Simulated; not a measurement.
# Al2O2Cl2, PBEsol: a self-consistent calculation at fixed positions

Program: an electronic-structure code (development build), plane waves with its own PAW datasets. The cell is a slab in vacuum. It was generated, and needn't be a real material.

## Input

Lengths are in Å, energies in eV and positions fractional. Keys for the starting density, mixing and convergence are left out.

```yaml
crystal:
  lattice:
    - [7.851419, 0.0, 0.0]
    - [0.007064, 3.656863, 0.0]
    - [0.0, 0.0, 15.505065]
  atoms:
    - { symbol: Al, position: [0.091944, 0.007113, 0.066525] }
    - { symbol: Al, position: [0.942548, 0.481298, 0.187372] }
    - { symbol: O, position: [0.913488, 0.02934, 0.180511] }
    - { symbol: O, position: [0.052788, 0.487602, 0.064246] }
    - { symbol: Cl, position: [0.318038, 0.985417, 0.162483] }
    - { symbol: Cl, position: [0.694744, 0.548943, 0.044962] }
kpoints:
  mp_grid: { grid: [3, 5, 1], shift: [0.0, 0.5, 0.0] }
magnetization:
  spin_polarized: false
scf:
  occupations: { method: fermi_dirac }
  lower_state_search: "off"
hamiltonian:
  pseudopotentials: { kind: paw }
  xc: pbesol
basis:
  ecutwfc: 420
```

## Result

- Free energy: -4294.6417 eV per cell, -715.7736 eV per atom (its zero depends on the PAW datasets)
- Energy extrapolated to zero smearing: -4294.6084 eV per cell
- Valence electrons: 32
- k-points at the start of the run: 8
- Spin: not polarised

Electrons near each atom are the smooth valence density's integral over a sphere (radii in Å: Al 1.40, O 0.95, Cl 1.28). The spheres may overlap, only waves up to 11 Å⁻¹ are summed, and the values aren't ionic charges.

| Atom | Electrons |
|---|---|
| Al 1 | 2.58 |
| Al 2 | 2.74 |
| O 3 | 5.70 |
| O 4 | 5.72 |
| Cl 5 | 6.15 |
| Cl 6 | 6.04 |

Long-wave Fourier components of the smooth valence density, as the integral over the cell of the density times exp(-iG·r), in electrons:

| h k l | d, Å | Re | Im |
|---|---|---|---|
| 0 0 1 | 15.505 | 21.8 | -19.1 |
| 1 0 0 | 7.851 | 9.20 | 1.03 |
| 0 0 2 | 7.753 | 2.76 | -21.1 |
| 1 0 1 | 7.005 | 4.67 | -4.42 |
| 1 0 -1 | 7.005 | 6.98 | 7.83 |
| 1 0 2 | 5.516 | -1.37 | -3.27 |
| 1 0 -2 | 5.516 | 0.98 | 9.55 |
| 0 0 3 | 5.168 | -6.40 | -9.49 |
| 1 0 3 | 4.317 | -2.34 | 1.47 |
| 1 0 -3 | 4.317 | -2.64 | 6.73 |
| 2 0 0 | 3.926 | 0.62 | 1.69 |
| 0 0 4 | 3.876 | -2.32 | -0.55 |
| 2 0 1 | 3.806 | 5.26 | -3.21 |
| 2 0 -1 | 3.806 | -4.86 | -1.63 |

This state isn't known to be the ground state.
